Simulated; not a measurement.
# K4O8Na2Pt2, a composed functional: a self-consistent calculation at fixed positions

Program: an electronic-structure code (development build), plane waves with its own PAW datasets. The cell is a known structure type with other elements put in, at an estimated volume. It was generated, and needn't be a real material.

## Input

Lengths are in Å, energies in eV and positions fractional. Keys for the starting density, mixing and convergence are left out.

```yaml
crystal:
  lattice:
    - [7.907109, 0.0, 0.0]
    - [0.0, 5.883271, 0.0]
    - [-0.199938, 0.0, 5.783302]
  atoms:
    - { symbol: K, position: [0.504, 0.75, 0.2973] }
    - { symbol: K, position: [0.496, 0.25, 0.7027] }
    - { symbol: O, position: [0.1692, 0.75, 0.0401] }
    - { symbol: O, position: [0.8308, 0.25, 0.9599] }
    - { symbol: K, position: [0.1905, 0.25, 0.1673] }
    - { symbol: K, position: [0.8095, 0.75, 0.8327] }
    - { symbol: Na, position: [0.0186, 0.75, 0.3542] }
    - { symbol: Na, position: [0.9814, 0.25, 0.6458] }
    - { symbol: O, position: [0.1693, 0.53, 0.6414] }
    - { symbol: O, position: [0.8307, 0.03, 0.3586] }
    - { symbol: O, position: [0.8307, 0.47, 0.3586] }
    - { symbol: O, position: [0.1693, 0.97, 0.6414] }
    - { symbol: O, position: [0.4426, 0.75, 0.7969] }
    - { symbol: O, position: [0.5574, 0.25, 0.2031] }
    - { symbol: Pt, position: [0.2398, 0.75, 0.7843] }
    - { symbol: Pt, position: [0.7602, 0.25, 0.2157] }
kpoints:
  mp_grid: { grid: [3, 3, 3], shift: [0.0, 0.0, 0.5] }
magnetization:
  spin_polarized: false
scf:
  occupations: { method: fermi_dirac, width: 0.1488 }
  lower_state_search: "off"
hamiltonian:
  pseudopotentials: { kind: paw }
  xc: { exchange: { rpw86: 0.2, b88: 0.8 }, correlation: pbe }
basis:
  ecutwfc: 420
```

## Result

- Free energy: -38834.3810 eV per cell, -2427.1488 eV per atom (its zero depends on the PAW datasets)
- Energy extrapolated to zero smearing: -38834.1538 eV per cell
- Valence electrons: 138
- k-points at the start of the run: 10
- Spin: not polarised

Electrons near each atom are the smooth valence density's integral over a sphere (radii in Å: K 1.40, O 0.95, Na 1.40, Pt 1.40). The spheres may overlap, only waves up to 11 Å⁻¹ are summed, and the values aren't ionic charges.

| Atom | Electrons |
|---|---|
| K 1 | 7.85 |
| K 2 | 7.85 |
| O 3 | 6.05 |
| O 4 | 6.05 |
| K 5 | 7.84 |
| K 6 | 7.84 |
| Na 7 | 8.59 |
| Na 8 | 8.59 |
| O 9 | 6.01 |
| O 10 | 6.01 |
| O 11 | 6.01 |
| O 12 | 6.01 |
| O 13 | 6.03 |
| O 14 | 6.03 |
| Pt 15 | 20.85 |
| Pt 16 | 20.85 |

Long-wave Fourier components of the smooth valence density, as its integral over the cell times exp(-iG·r), in electrons:

| h k l | d, Å | Re | Im |
|---|---|---|---|
| 1 0 0 | 7.902 | 14.8 | 0.00 |
| 0 0 1 | 5.783 | -0.43 | 0.00 |
| 1 0 -1 | 4.746 | -38.5 | 0.00 |
| 1 1 0 | 4.719 | 33.8 | 0.00 |
| 1 -1 0 | 4.719 | -33.8 | 0.00 |
| 1 0 1 | 4.592 | 24.1 | 0.00 |
| 0 1 1 | 4.124 | -23.1 | 0.00 |
| 0 1 -1 | 4.124 | 23.1 | 0.00 |
| 2 0 0 | 3.951 | -16.4 | 0.00 |
| 1 1 -1 | 3.694 | 2.74 | 0.00 |
| 1 -1 -1 | 3.694 | -2.74 | 0.00 |
| 1 1 1 | 3.620 | 10.1 | 0.00 |
| 1 -1 1 | 3.620 | -10.1 | 0.00 |
| 2 0 -1 | 3.316 | -14.5 | 0.00 |

This state isn't known to be the ground state.
